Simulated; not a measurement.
# Na2CdTl, PBEsol: a self-consistent calculation at fixed positions

Program: an electronic-structure code (development build), plane waves with its own PAW datasets. The cell is a known structure type with other elements put in, then strained and with its atoms displaced. It was generated, and needn't be a real material.

## Input

Lengths are in Å, energies in eV and positions fractional. Keys for the starting density, mixing and convergence are left out.

```yaml
crystal:
  lattice:
    - [-0.216322, 3.731268, 3.554556]
    - [3.611744, -0.178593, 3.516826]
    - [3.561796, 3.64359, -0.128645]
  atoms:
    - { symbol: Na, position: [0.475086, 0.474489, 0.519572] }
    - { symbol: Cd, position: [0.74111, 0.742883, 0.73278] }
    - { symbol: Tl, position: [0.005591, 0.007567, 0.998371] }
    - { symbol: Na, position: [0.253165, 0.239772, 0.237671] }
kpoints:
  mp_grid: { grid: [4, 4, 4], shift: [0.5, 0.5, 0.0] }
magnetization:
  spin_polarized: false
scf:
  occupations: { method: fermi_dirac }
  lower_state_search: "off"
hamiltonian:
  pseudopotentials: { kind: paw }
  xc: pbesol
basis:
  ecutwfc: 420
```

## Result

- Free energy: -22431.8609 eV per cell, -5607.9652 eV per atom (its zero depends on the PAW datasets)
- Energy extrapolated to zero smearing: -22431.8404 eV per cell
- Valence electrons: 51
- k-points at the start of the run: 32
- Spin: not polarised

Electrons near each atom are the smooth valence density's integral over a sphere (radii in Å: Na 1.40, Cd 1.40, Tl 1.40). The spheres may overlap, only waves up to 11 Å⁻¹ are summed, and the values aren't ionic charges.

| Atom | Electrons |
|---|---|
| Na 1 | 8.30 |
| Cd 2 | 18.69 |
| Tl 3 | 11.30 |
| Na 4 | 8.31 |

Long-wave Fourier components of the smooth valence density, as its integral over the cell times exp(-iG·r), in electrons:

| h k l | d, Å | Re | Im |
|---|---|---|---|
| 1 0 0 | 4.386 | 0.97 | 7.31 |
| 0 1 0 | 4.322 | 1.74 | 7.13 |
| 0 0 1 | 4.258 | 0.71 | 9.65 |
| 1 1 1 | 4.059 | 4.14 | -10.3 |
| 1 0 1 | 3.768 | -6.60 | -2.91 |
| 0 1 1 | 3.685 | -6.55 | -3.38 |
| 1 1 0 | 3.596 | -7.07 | -0.31 |
| 1 -1 0 | 2.735 | 31.4 | -0.34 |
| 0 1 -1 | 2.638 | 30.3 | 0.55 |
| 1 0 -1 | 2.636 | 30.3 | 0.21 |
| 2 1 1 | 2.567 | 29.1 | 5.25 |
| 1 1 2 | 2.545 | 29.0 | 4.99 |
| 1 2 1 | 2.515 | 28.5 | 5.52 |
| 1 -1 1 | 2.312 | -2.30 | 5.72 |

This state isn't known to be the ground state.
